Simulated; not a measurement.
# C8Ca4, a composed functional: a self-consistent calculation at fixed positions

Program: an electronic-structure code (development build), plane waves with its own PAW datasets. The cell is strained, with displaced atoms. It was generated, and needn't be a real material.

## Input

Lengths are in Å, energies in eV and positions fractional. Keys for the starting density, mixing and convergence are left out.

```yaml
crystal:
  lattice:
    - [4.37643139, 6.19403096, 0.06779759]
    - [4.2082727, -6.08942469, -0.0941354]
    - [0.19041201, 0.19047902, -3.95830884]
  atoms:
    - { symbol: C, position: [0.31723855, 0.08189195, 0.80188154] }
    - { symbol: C, position: [0.68450324, 0.94329389, 0.18541952] }
    - { symbol: Ca, position: [0.52312471, 0.24323907, 0.27310753] }
    - { symbol: Ca, position: [0.48876402, 0.76169216, 0.71125044] }
    - { symbol: Ca, position: [0.98016849, 0.74367886, 0.20383885] }
    - { symbol: Ca, position: [0.04159771, 0.23857654, 0.74737444] }
    - { symbol: C, position: [0.18609931, 0.93709894, 0.70186315] }
    - { symbol: C, position: [0.79586659, 0.05259647, 0.35367337] }
    - { symbol: C, position: [0.74665293, 0.43468236, 0.69055634] }
    - { symbol: C, position: [0.24193944, 0.58506764, 0.30662873] }
    - { symbol: C, position: [0.74175076, 0.57024204, 0.80408831] }
    - { symbol: C, position: [0.24303693, 0.42655566, 0.16751074] }
kpoints:
  mp_grid: { grid: [3, 3, 5], shift: [0.0, 0.5, 0.0] }
magnetization:
  spin_polarized: false
scf:
  occupations: { method: fermi_dirac, width: 0.0429 }
  lower_state_search: "off"
hamiltonian:
  pseudopotentials: { kind: paw }
  xc: { exchange: r2scan, correlation: pbesol }
basis:
  ecutwfc: 500
```

## Result

- Free energy: -9320.3771 eV per cell, -776.6981 eV per atom (its zero depends on the PAW datasets)
- Energy extrapolated to zero smearing: -9320.3771 eV per cell
- Valence electrons: 72
- k-points at the start of the run: 23
- Spin: not polarised

Electrons near each atom are the smooth valence density's integral over a sphere (radii in Å: C 1.06, Ca 1.40). The spheres may overlap, only waves up to 11 Å⁻¹ are summed, and the values aren't ionic charges.

| Atom | Electrons |
|---|---|
| C 1 | 4.23 |
| C 2 | 4.43 |
| Ca 3 | 8.36 |
| Ca 4 | 8.35 |
| Ca 5 | 8.34 |
| Ca 6 | 8.37 |
| C 7 | 4.20 |
| C 8 | 4.41 |
| C 9 | 4.62 |
| C 10 | 4.12 |
| C 11 | 4.64 |
| C 12 | 4.13 |

Long-wave Fourier components of the smooth valence density, as its integral over the cell times exp(-iG·r), in electrons:

| h k l | d, Å | Re | Im |
|---|---|---|---|
| 1 0 0 | 7.108 | -0.68 | -0.25 |
| 0 1 0 | 6.950 | 1.67 | 0.04 |
| 1 -1 0 | 6.137 | 0.48 | -0.57 |
| 1 1 0 | 4.286 | -2.39 | 0.51 |
| 0 0 1 | 3.960 | -1.02 | 1.08 |
| 2 -1 0 | 3.727 | 7.97 | -0.87 |
| 1 -2 0 | 3.658 | 0.68 | 3.34 |
| 1 0 1 | 3.554 | 4.89 | -0.87 |
| 2 0 0 | 3.554 | 4.54 | -3.97 |
| 0 2 0 | 3.475 | -11.0 | -1.61 |
| 0 1 1 | 3.473 | -0.47 | 1.91 |
| 0 1 -1 | 3.409 | -1.70 | 0.53 |
| 1 -1 1 | 3.381 | -2.07 | 0.51 |
| 1 0 -1 | 3.372 | -0.44 | -1.03 |

This state isn't known to be the ground state.
